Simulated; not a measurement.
# Pd5Ce, PBE: a self-consistent calculation at fixed positions

Program: an electronic-structure code (development build), plane waves with its own PAW datasets. The cell is a known structure type with other elements put in, at an estimated volume. It was generated, and needn't be a real material.

## Input

Lengths are in Å, energies in eV and positions fractional. Keys for the starting density, mixing and convergence are left out.

```yaml
crystal:
  lattice:
    - [5.24663851, 0.0, 0.0]
    - [-2.62331976, 4.54372409, 0.0]
    - [0.0, 0.0, 4.30476567]
  atoms:
    - { symbol: Pd, position: [0.3333, 0.6667, 0.0], spin: 1.0 }
    - { symbol: Pd, position: [0.6666, 0.3333, 0.0], spin: 1.0 }
    - { symbol: Ce, position: [0.0, 0.0, 0.0], spin: 1.0 }
    - { symbol: Pd, position: [0.5, 0.0, 0.5], spin: 1.0 }
    - { symbol: Pd, position: [0.5, 0.5, 0.5], spin: 1.0 }
    - { symbol: Pd, position: [0.0, 0.5, 0.5], spin: 1.0 }
kpoints:
  mp_grid: { grid: [4, 4, 4], shift: [0.0, 0.0, 0.0] }
magnetization:
  spin_polarized: true
scf:
  occupations: { method: gaussian, width: 0.0406 }
hamiltonian:
  pseudopotentials: { kind: paw }
  xc: pbe
basis:
  ecutwfc: 420
```

## Result

- Free energy: -41442.5708 eV per cell, -6907.0951 eV per atom (its zero depends on the PAW datasets)
- Energy extrapolated to zero smearing: -41442.5654 eV per cell
- Valence electrons: 102
- k-points at the start of the run: 21
- Spin: collinear
- Total spin moment of the cell: about 0.3 μB

Electrons near each atom are the smooth valence density's integral over a sphere (radii in Å: Pd 1.40, Ce 1.40). The spheres may overlap, only waves up to 11 Å⁻¹ are summed, and the values aren't ionic charges. The spin moments are the program's own, from other spheres that don't overlap.

| Atom | Electrons | Spin moment, μB |
|---|---|---|
| Pd 1 | 17.53 | -0.09 |
| Pd 2 | 17.53 | -0.09 |
| Ce 3 | 9.28 | 0.59 |
| Pd 4 | 17.54 | -0.06 |
| Pd 5 | 17.54 | -0.06 |
| Pd 6 | 17.54 | -0.06 |

Long-wave Fourier components of the smooth valence density, as the integral over the cell of the density times exp(-iG·r), in electrons:

| h k l | d, Å | Re | Im |
|---|---|---|---|
| 0 1 0 | 4.544 | -21.9 | 0.00 |
| 1 0 0 | 4.544 | -21.9 | 0.00 |
| 1 -1 0 | 4.544 | -21.9 | 0.00 |
| 0 0 1 | 4.305 | -7.16 | 0.00 |
| 0 1 1 | 3.125 | 4.86 | 0.00 |
| 0 1 -1 | 3.125 | 4.86 | 0.00 |
| 1 0 1 | 3.125 | 4.85 | 0.00 |
| 1 0 -1 | 3.125 | 4.85 | 0.00 |
| 1 -1 1 | 3.125 | 4.85 | 0.00 |
| 1 -1 -1 | 3.125 | 4.85 | 0.00 |
| 1 1 0 | 2.623 | 13.7 | 0.01 |
| 1 -2 0 | 2.623 | 13.7 | 0.01 |
| 2 -1 0 | 2.623 | 13.7 | 0.01 |
| 0 2 0 | 2.272 | 19.9 | 0.00 |

This state isn't known to be the ground state. An open f shell has many self-consistent states, and a run often ends in a higher one.
